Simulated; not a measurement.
# Co6W2, ωPBEh: a self-consistent calculation at fixed positions

Program: an electronic-structure code (development build), plane waves with its own PAW datasets. The cell is strained, with displaced atoms. It was generated, and needn't be a real material.

## Input

Lengths are in Å, energies in eV and positions fractional. Keys for the starting density, mixing and convergence are left out.

```yaml
crystal:
  lattice:
    - [2.462227, 4.368629, -0.002862]
    - [-2.437976, 4.354627, -0.014963]
    - [0.009738, -0.008281, 4.042365]
  atoms:
    - { symbol: Co, position: [0.865541, 0.814737, 0.238343] }
    - { symbol: Co, position: [0.177092, 0.645686, 0.777206] }
    - { symbol: Co, position: [0.363962, 0.820088, 0.248565] }
    - { symbol: Co, position: [0.129409, 0.195143, 0.748079] }
    - { symbol: Co, position: [0.867323, 0.313994, 0.257554] }
    - { symbol: Co, position: [0.665701, 0.187243, 0.738668] }
    - { symbol: W, position: [0.304931, 0.330791, 0.22436] }
    - { symbol: W, position: [0.656471, 0.65645, 0.735002] }
kpoints:
  mp_grid: { grid: [3, 3, 3], shift: [0, 0, 0] }
magnetization:
  spin_polarized: false
scf:
  occupations: { method: fermi_dirac }
hamiltonian:
  pseudopotentials: { kind: paw }
  xc: wpbeh
basis:
  ecutwfc: 420
```

## Result

The hybrid ran on the mesh above. Its free energy and density were then corrected to a 4×4×5 mesh, by adding the change that a PBE run showed between the two meshes.

- Free energy: -51493.4298 eV per cell, -6436.6787 eV per atom (its zero depends on the PAW datasets)
- Valence electrons: 130
- k-points at the start of the run: 14
- Spin: not polarised

Electrons near each atom are the smooth valence density's integral over a sphere (radii in Å: Co 1.39, W 1.40). The spheres may overlap, only waves up to 11 Å⁻¹ are summed, and the values aren't ionic charges.

| Atom | Electrons |
|---|---|
| Co 1 | 17.59 |
| Co 2 | 17.73 |
| Co 3 | 17.68 |
| Co 4 | 17.79 |
| Co 5 | 17.79 |
| Co 6 | 17.56 |
| W 7 | 13.06 |
| W 8 | 12.96 |

Long-wave Fourier components of the smooth valence density, as its integral over the cell times exp(-iG·r), in electrons:

| h k l | d, Å | Re | Im |
|---|---|---|---|
| 1 1 0 | 4.362 | 4.00 | -3.41 |
| 1 0 0 | 4.282 | 10.2 | -1.49 |
| 0 1 0 | 4.262 | -2.45 | -2.87 |
| 0 0 1 | 4.042 | 2.39 | -0.11 |
| 1 1 -1 | 2.971 | 8.98 | -0.19 |
| 1 1 1 | 2.959 | -10.3 | 8.46 |
| 1 0 1 | 2.943 | 7.48 | -6.38 |
| 0 1 -1 | 2.942 | -14.1 | 7.03 |
| 1 0 -1 | 2.936 | -4.66 | -1.78 |
| 0 1 1 | 2.924 | 11.7 | -1.83 |
| 2 1 0 | 2.507 | -10.9 | 4.52 |
| 1 2 0 | 2.494 | -11.6 | -2.36 |
| 1 -1 0 | 2.450 | -11.6 | 9.34 |
| 2 2 0 | 2.181 | -39.2 | 1.78 |

This state isn't known to be the ground state.
